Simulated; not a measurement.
# Zn2F4Rh5Fe5, PBE: a self-consistent calculation at fixed positions

Program: an electronic-structure code (development build), plane waves with its own PAW datasets. The cell is a stack of two films. It was generated, and needn't be a real material.

## Input

Lengths are in Å, energies in eV and positions fractional. Keys for the starting density, mixing and convergence are left out.

```yaml
crystal:
  lattice:
    - [3.039696, 0.106941, 0.033558]
    - [0.155989, 4.060767, -0.166726]
    - [0.173123, -0.589667, 15.476467]
  atoms:
    - { symbol: Zn, position: [0.321441, 0.068757, 0.027335] }
    - { symbol: Zn, position: [0.759853, 0.588141, 0.195524] }
    - { symbol: F, position: [0.328288, 0.349709, 0.133905] }
    - { symbol: F, position: [0.782094, 0.269204, 0.286783] }
    - { symbol: F, position: [0.334679, 0.811845, 0.25396] }
    - { symbol: F, position: [0.797855, 0.892865, 0.098747] }
    - { symbol: Rh, position: [0.126508, 0.031133, 0.405134] }
    - { symbol: Rh, position: [0.197077, 0.539421, 0.528971] }
    - { symbol: Rh, position: [0.169007, 0.048581, 0.646802] }
    - { symbol: Rh, position: [0.266585, 0.480346, 0.771899] }
    - { symbol: Rh, position: [0.198983, 0.998977, 0.895718] }
    - { symbol: Fe, position: [0.698995, 0.615347, 0.401105] }
    - { symbol: Fe, position: [0.78486, 0.023634, 0.52223] }
    - { symbol: Fe, position: [0.724446, 0.572968, 0.659443] }
    - { symbol: Fe, position: [0.676289, 0.050078, 0.763828] }
    - { symbol: Fe, position: [0.668759, 0.595488, 0.896027] }
kpoints:
  mp_grid: { grid: [6, 5, 2], shift: [0.5, 0.5, 0.5] }
magnetization:
  spin_polarized: false
scf:
  occupations: { method: fermi_dirac }
  lower_state_search: "off"
hamiltonian:
  pseudopotentials: { kind: paw }
  xc: pbe
basis:
  ecutwfc: 420
```

## Result

- Free energy: -64278.7763 eV per cell, -4017.4235 eV per atom (its zero depends on the PAW datasets)
- Energy extrapolated to zero smearing: -64278.3956 eV per cell
- Valence electrons: 217
- k-points at the start of the run: 30
- Spin: not polarised

Electrons near each atom are the smooth valence density's integral over a sphere (radii in Å: Zn 1.40, F 0.96, Rh 1.40, Fe 1.40). The spheres may overlap, only waves up to 11 Å⁻¹ are summed, and the values aren't ionic charges.

| Atom | Electrons |
|---|---|
| Zn 1 | 12.03 |
| Zn 2 | 12.30 |
| F 3 | 6.77 |
| F 4 | 6.68 |
| F 5 | 6.79 |
| F 6 | 6.75 |
| Rh 7 | 16.67 |
| Rh 8 | 16.64 |
| Rh 9 | 16.84 |
| Rh 10 | 16.97 |
| Rh 11 | 16.88 |
| Fe 12 | 16.10 |
| Fe 13 | 16.80 |
| Fe 14 | 16.43 |
| Fe 15 | 16.71 |
| Fe 16 | 16.23 |

Long-wave Fourier components of the smooth valence density, as its integral over the cell times exp(-iG·r), in electrons:

| h k l | d, Å | Re | Im |
|---|---|---|---|
| 0 0 1 | 15.435 | -23.7 | 29.2 |
| 0 0 2 | 7.718 | -2.22 | 6.26 |
| 0 0 3 | 5.145 | -13.4 | -5.76 |
| 0 1 0 | 4.043 | 9.15 | 10.7 |
| 0 1 -1 | 3.991 | -0.55 | -6.35 |
| 0 0 4 | 3.859 | -8.94 | 15.2 |
| 0 1 1 | 3.837 | 9.14 | 0.67 |
| 0 1 -2 | 3.706 | 25.3 | -0.86 |
| 0 1 2 | 3.469 | 11.5 | 6.26 |
| 0 1 -3 | 3.311 | 23.9 | 2.76 |
| 0 0 5 | 3.087 | -6.00 | -0.62 |
| 0 1 3 | 3.062 | 2.84 | -13.6 |
| 1 0 0 | 3.033 | -0.95 | 7.41 |
| 1 0 1 | 2.991 | -10.6 | -12.8 |

This state isn't known to be the ground state.
